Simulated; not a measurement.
# C4B2N2Pt4Au4, r2SCAN: a self-consistent calculation at fixed positions

Program: an electronic-structure code (development build), plane waves with its own PAW datasets. The cell is a stack of two films. It was generated, and needn't be a real material.

## Input

Lengths are in Å, energies in eV and positions fractional. Keys for the starting density, mixing and convergence are left out.

```yaml
crystal:
  lattice:
    - [4.963208, -0.07357, 0.077309]
    - [-0.054083, 3.577642, -0.013687]
    - [0.14473, -0.034857, 9.47206]
  atoms:
    - { symbol: C, position: [0.545711, 0.087455, 0.059968] }
    - { symbol: C, position: [0.806751, 0.57626, 0.21186] }
    - { symbol: B, position: [0.299548, 0.536326, 0.203269] }
    - { symbol: B, position: [0.043944, 0.061012, 0.070366] }
    - { symbol: "N", position: [0.316682, 0.837477, 0.068831] }
    - { symbol: "N", position: [0.814866, 0.818672, 0.073933] }
    - { symbol: C, position: [0.036452, 0.296928, 0.202353] }
    - { symbol: C, position: [0.561889, 0.324797, 0.214122] }
    - { symbol: Pt, position: [0.239519, 0.822591, 0.599135] }
    - { symbol: Pt, position: [0.230467, 0.309753, 0.947479] }
    - { symbol: Pt, position: [0.730872, 0.76095, 0.597438] }
    - { symbol: Pt, position: [0.75855, 0.299439, 0.935406] }
    - { symbol: Au, position: [0.495331, 0.791572, 0.388453] }
    - { symbol: Au, position: [0.486954, 0.273709, 0.699251] }
    - { symbol: Au, position: [0.986298, 0.288139, 0.47755] }
    - { symbol: Au, position: [0.998108, 0.800144, 0.828226] }
kpoints:
  mp_grid: { grid: [4, 5, 2], shift: [0.5, 0.0, 0.5] }
magnetization:
  spin_polarized: false
scf:
  occupations: { method: fermi_dirac, width: 0.013 }
  lower_state_search: "off"
hamiltonian:
  pseudopotentials: { kind: paw }
  xc: r2scan
basis:
  ecutwfc: 500
```

## Result

- Free energy: -104863.3047 eV per cell, -6553.9565 eV per atom (its zero depends on the PAW datasets)
- Energy extrapolated to zero smearing: -104863.3018 eV per cell
- Valence electrons: 180
- k-points at the start of the run: 20
- Spin: not polarised

Electrons near each atom are the smooth valence density's integral over a sphere (radii in Å: C 1.06, B 1.15, N 1.02, Pt 1.40, Au 1.40). The spheres may overlap, only waves up to 11 Å⁻¹ are summed, and the values aren't ionic charges.

| Atom | Electrons |
|---|---|
| C 1 | 4.91 |
| C 2 | 4.33 |
| B 3 | 3.80 |
| B 4 | 5.55 |
| N 5 | 5.43 |
| N 6 | 5.37 |
| C 7 | 4.40 |
| C 8 | 4.33 |
| Pt 9 | 18.14 |
| Pt 10 | 18.34 |
| Pt 11 | 18.11 |
| Pt 12 | 18.45 |
| Au 13 | 18.36 |
| Au 14 | 18.81 |
| Au 15 | 18.28 |
| Au 16 | 18.82 |

Long-wave Fourier components of the smooth valence density, as its integral over the cell times exp(-iG·r), in electrons:

| h k l | d, Å | Re | Im |
|---|---|---|---|
| 0 0 1 | 9.469 | -6.55 | 30.4 |
| 1 0 0 | 4.960 | 1.50 | 1.50 |
| 0 0 2 | 4.734 | 26.1 | -1.08 |
| 1 0 1 | 4.450 | 12.4 | 6.26 |
| 1 0 -1 | 4.339 | 9.12 | -6.95 |
| 0 1 0 | 3.576 | 1.76 | 0.53 |
| 1 0 2 | 3.478 | 12.1 | 10.9 |
| 1 0 -2 | 3.373 | 15.1 | -11.3 |
| 0 1 -1 | 3.353 | -5.81 | -27.0 |
| 0 1 1 | 3.338 | -3.32 | -20.4 |
| 0 0 3 | 3.156 | 6.01 | 14.2 |
| 1 -1 0 | 2.943 | -0.60 | -2.65 |
| 0 1 -2 | 2.863 | -8.31 | -3.02 |
| 1 1 0 | 2.861 | -2.44 | -6.03 |

This state isn't known to be the ground state.
